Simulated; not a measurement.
# S4Cs2Pd3, r2SCAN: a self-consistent calculation at fixed positions

Program: an electronic-structure code (development build), plane waves with its own PAW datasets. The cell matches entry 1534322 of the Crystallography Open Database, at 1.041 times its volume per atom.

## Input

Lengths are in Å, energies in eV and positions fractional. Keys for the starting density, mixing and convergence are left out.

```yaml
crystal:
  lattice:
    - [3.178835, 0.0, 5.379405]
    - [3.180102, -7.105184, 0.0]
    - [3.181369, 0.0, -5.379405]
  atoms:
    - { symbol: S, position: [0.557, 0.214, 0.22] }
    - { symbol: S, position: [0.229, 0.214, 0.566] }
    - { symbol: S, position: [0.443, 0.786, 0.78] }
    - { symbol: S, position: [0.771, 0.786, 0.434] }
    - { symbol: Cs, position: [0.163, 0.674, 0.163] }
    - { symbol: Cs, position: [0.837, 0.326, 0.837] }
    - { symbol: Pd, position: [0.5, 0.0, 0.5] }
    - { symbol: Pd, position: [0.0, 0.0, 0.5] }
    - { symbol: Pd, position: [0.5, 0.0, 0.0] }
kpoints:
  mp_grid: { grid: [4, 3, 4], shift: [0.0, 0.0, 0.0] }
magnetization:
  spin_polarized: false
scf:
  occupations: { method: gaussian, width: 0.0142 }
  lower_state_search: "off"
hamiltonian:
  pseudopotentials: { kind: paw }
  xc: r2scan
basis:
  ecutwfc: 500
```

## Result

- Free energy: -35960.4266 eV per cell, -3995.6030 eV per atom (its zero depends on the PAW datasets)
- Energy extrapolated to zero smearing: -35960.4266 eV per cell
- Valence electrons: 96
- k-points at the start of the run: 26
- Spin: not polarised

Electrons near each atom are the smooth valence density's integral over a sphere (radii in Å: S 1.32, Cs 1.40, Pd 1.40). The spheres may overlap, only waves up to 11 Å⁻¹ are summed, and the values aren't ionic charges.

| Atom | Electrons |
|---|---|
| S 1 | 5.43 |
| S 2 | 5.43 |
| S 3 | 5.43 |
| S 4 | 5.43 |
| Cs 5 | 6.68 |
| Cs 6 | 6.68 |
| Pd 7 | 17.49 |
| Pd 8 | 17.43 |
| Pd 9 | 17.52 |

Long-wave Fourier components of the smooth valence density, as the integral over the cell of the density times exp(-iG·r), in electrons:

| h k l | d, Å | Re | Im |
|---|---|---|---|
| 0 1 0 | 7.105 | 47.7 | 0.00 |
| 1 0 -1 | 5.379 | -13.2 | 0.00 |
| 0 0 1 | 5.109 | -15.8 | 0.00 |
| 0 1 1 | 5.109 | -15.8 | 0.00 |
| 1 1 0 | 5.109 | -16.5 | 0.00 |
| 1 0 0 | 5.109 | -16.5 | 0.00 |
| 1 1 -1 | 4.289 | -20.7 | 0.00 |
| 1 -1 -1 | 4.289 | -20.7 | 0.00 |
| 0 1 -1 | 3.582 | -18.3 | 0.00 |
| 0 2 1 | 3.582 | -18.3 | 0.00 |
| 1 2 0 | 3.582 | -18.1 | 0.00 |
| 1 -1 0 | 3.582 | -18.1 | 0.00 |
| 0 2 0 | 3.553 | 22.5 | 0.00 |
| 1 1 1 | 3.180 | 5.86 | 0.00 |

This state isn't known to be the ground state.
